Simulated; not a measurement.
# Ti5C4Al2, r2SCAN: a self-consistent calculation at fixed positions

Program: an electronic-structure code (development build), plane waves with its own PAW datasets. The cell is a crystal's, with a point defect. It was generated, and needn't be a real material.

## Input

Lengths are in Å, energies in eV and positions fractional. Keys for the starting density, mixing and convergence are left out.

```yaml
crystal:
  lattice:
    - [1.515948, 2.683534, -0.018658]
    - [-1.619222, 2.743159, -0.029872]
    - [0.06837, -0.170832, 18.947888]
  atoms:
    - { symbol: Ti, position: [0.961082, 0.076147, 0.517623] }
    - { symbol: C, position: [0.387381, 0.274985, 0.569032] }
    - { symbol: C, position: [0.677143, 0.622677, 0.058442] }
    - { symbol: C, position: [0.283006, 0.338422, 0.926995] }
    - { symbol: C, position: [0.745915, 0.607277, 0.416846] }
    - { symbol: Ti, position: [0.388808, 0.301661, 0.122422] }
    - { symbol: Ti, position: [0.624005, 0.713007, 0.622365] }
    - { symbol: Ti, position: [0.378365, 0.269123, 0.37536] }
    - { symbol: Ti, position: [0.686179, 0.637578, 0.866539] }
    - { symbol: Al, position: [0.990521, 0.997813, 0.246886] }
    - { symbol: Al, position: [0.021793, 0.030374, 0.747011] }
kpoints:
  mp_grid: { grid: [7, 6, 1], shift: [0.0, 0.5, 0.5] }
magnetization:
  spin_polarized: false
scf:
  occupations: { method: fermi_dirac, width: 0.0134 }
  lower_state_search: "off"
hamiltonian:
  pseudopotentials: { kind: paw }
  xc: r2scan
basis:
  ecutwfc: 500
```

## Result

- Free energy: -14606.6215 eV per cell, -1327.8747 eV per atom (its zero depends on the PAW datasets)
- Energy extrapolated to zero smearing: -14606.6179 eV per cell
- Valence electrons: 82
- k-points at the start of the run: 21
- Spin: not polarised

Electrons near each atom are the smooth valence density's integral over a sphere (radii in Å: Ti 1.40, C 1.06, Al 1.40). The spheres may overlap, only waves up to 11 Å⁻¹ are summed, and the values aren't ionic charges.

| Atom | Electrons |
|---|---|
| Ti 1 | 11.63 |
| C 2 | 4.32 |
| C 3 | 3.40 |
| C 4 | 3.47 |
| C 5 | 3.98 |
| Ti 6 | 10.98 |
| Ti 7 | 11.50 |
| Ti 8 | 11.54 |
| Ti 9 | 11.13 |
| Al 10 | 1.93 |
| Al 11 | 1.98 |

Long-wave Fourier components of the smooth valence density, as its integral over the cell times exp(-iG·r), in electrons:

| h k l | d, Å | Re | Im |
|---|---|---|---|
| 0 0 1 | 18.945 | -12.0 | 1.78 |
| 0 0 2 | 9.473 | 15.1 | -1.86 |
| 0 0 3 | 6.315 | -9.63 | 2.32 |
| 0 0 4 | 4.736 | -28.9 | -7.51 |
| 0 0 5 | 3.789 | -3.69 | 3.46 |
| 0 0 6 | 3.158 | -3.06 | -6.97 |
| 0 1 0 | 2.759 | -6.83 | -5.76 |
| 0 1 -1 | 2.736 | 4.91 | 3.40 |
| 0 1 1 | 2.724 | -23.2 | 1.75 |
| 1 1 0 | 2.712 | -10.3 | -2.17 |
| 0 0 7 | 2.707 | -2.91 | 6.92 |
| 1 1 -1 | 2.691 | -18.1 | 1.25 |
| 1 1 1 | 2.678 | 9.19 | 1.93 |
| 1 0 0 | 2.670 | -13.0 | 4.08 |

This state isn't known to be the ground state.
